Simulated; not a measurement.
# VF6Cs2Tl, r2SCAN: a self-consistent calculation at fixed positions

Program: an electronic-structure code (development build), plane waves with its own PAW datasets. The cell is a slab in vacuum. It was generated, and needn't be a real material.

## Input

Lengths are in Å, energies in eV and positions fractional. Keys for the starting density, mixing and convergence are left out.

```yaml
crystal:
  lattice:
    - [6.568358, 0.0, 0.0]
    - [-3.58703, 5.567684, 0.0]
    - [0.0, 0.0, 21.09240562]
  atoms:
    - { symbol: V, position: [0.891325, 0.143446, 0.4725932] }
    - { symbol: F, position: [0.037756, 0.442441, 0.52649905] }
    - { symbol: F, position: [0.038105, 0.020194, 0.52569785] }
    - { symbol: F, position: [0.739467, 0.844755, 0.42421678] }
    - { symbol: F, position: [0.7523, 0.264831, 0.42019501] }
    - { symbol: F, position: [0.18676, 0.287007, 0.40883067] }
    - { symbol: F, position: [0.629233, 0.043121, 0.5279341] }
    - { symbol: Cs, position: [0.575623, 0.516561, 0.53751134] }
    - { symbol: Cs, position: [0.244223, 0.835827, 0.40298865] }
    - { symbol: Tl, position: [0.271815, 0.897508, 0.59701135] }
kpoints:
  mp_grid: { grid: [3, 3, 1], shift: [0.5, 0.5, 0.0] }
magnetization:
  spin_polarized: true
scf:
  occupations: { method: fermi_dirac }
hamiltonian:
  pseudopotentials: { kind: paw }
  xc: r2scan
efield:
  axis: 3
  dipole_correction: true
  amplitude: 0.005
basis:
  ecutwfc: 500
```

## Result

- Free energy: -30616.1211 eV per cell, -3061.6121 eV per atom (its zero depends on the PAW datasets)
- Energy extrapolated to zero smearing: -30616.0926 eV per cell
- Valence electrons: 86
- k-points at the start of the run: 5
- Spin: collinear
- Total spin moment of the cell: about 2.0 μB

Electrons near each atom are the smooth valence density's integral over a sphere (radii in Å: V 1.40, F 0.96, Cs 1.40, Tl 1.40). The spheres may overlap, only waves up to 11 Å⁻¹ are summed, and the values aren't ionic charges. The spin moments are the program's own, from other spheres that don't overlap.

| Atom | Electrons | Spin moment, μB |
|---|---|---|
| V 1 | 12.86 | 1.41 |
| F 2 | 6.71 | 0.00 |
| F 3 | 6.74 | 0.01 |
| F 4 | 6.71 | 0.01 |
| F 5 | 6.73 | 0.00 |
| F 6 | 6.68 | 0.01 |
| F 7 | 6.76 | 0.01 |
| Cs 8 | 6.67 | 0.00 |
| Cs 9 | 6.67 | 0.00 |
| Tl 10 | 11.10 | 0.01 |

Long-wave Fourier components of the smooth valence density, as its integral over the cell times exp(-iG·r), in electrons:

| h k l | d, Å | Re | Im |
|---|---|---|---|
| 0 0 1 | 21.092 | -77.7 | -4.86 |
| 0 0 2 | 10.546 | 56.1 | 7.86 |
| 0 0 3 | 7.031 | -29.1 | -7.70 |
| 1 -1 0 | 5.790 | -7.49 | 11.9 |
| 1 -1 1 | 5.584 | 13.3 | -15.6 |
| 1 -1 -1 | 5.584 | -1.52 | -9.65 |
| 0 1 0 | 5.568 | 20.4 | -9.05 |
| 1 0 0 | 5.522 | 12.4 | 2.04 |
| 0 1 1 | 5.383 | -23.6 | 10.7 |
| 0 1 -1 | 5.383 | -12.5 | 8.70 |
| 1 0 1 | 5.342 | -6.66 | -7.76 |
| 1 0 -1 | 5.342 | -17.6 | -0.76 |
| 0 0 4 | 5.273 | 5.39 | 4.19 |
| 1 -1 2 | 5.076 | -14.5 | 19.0 |

This state isn't known to be the ground state.
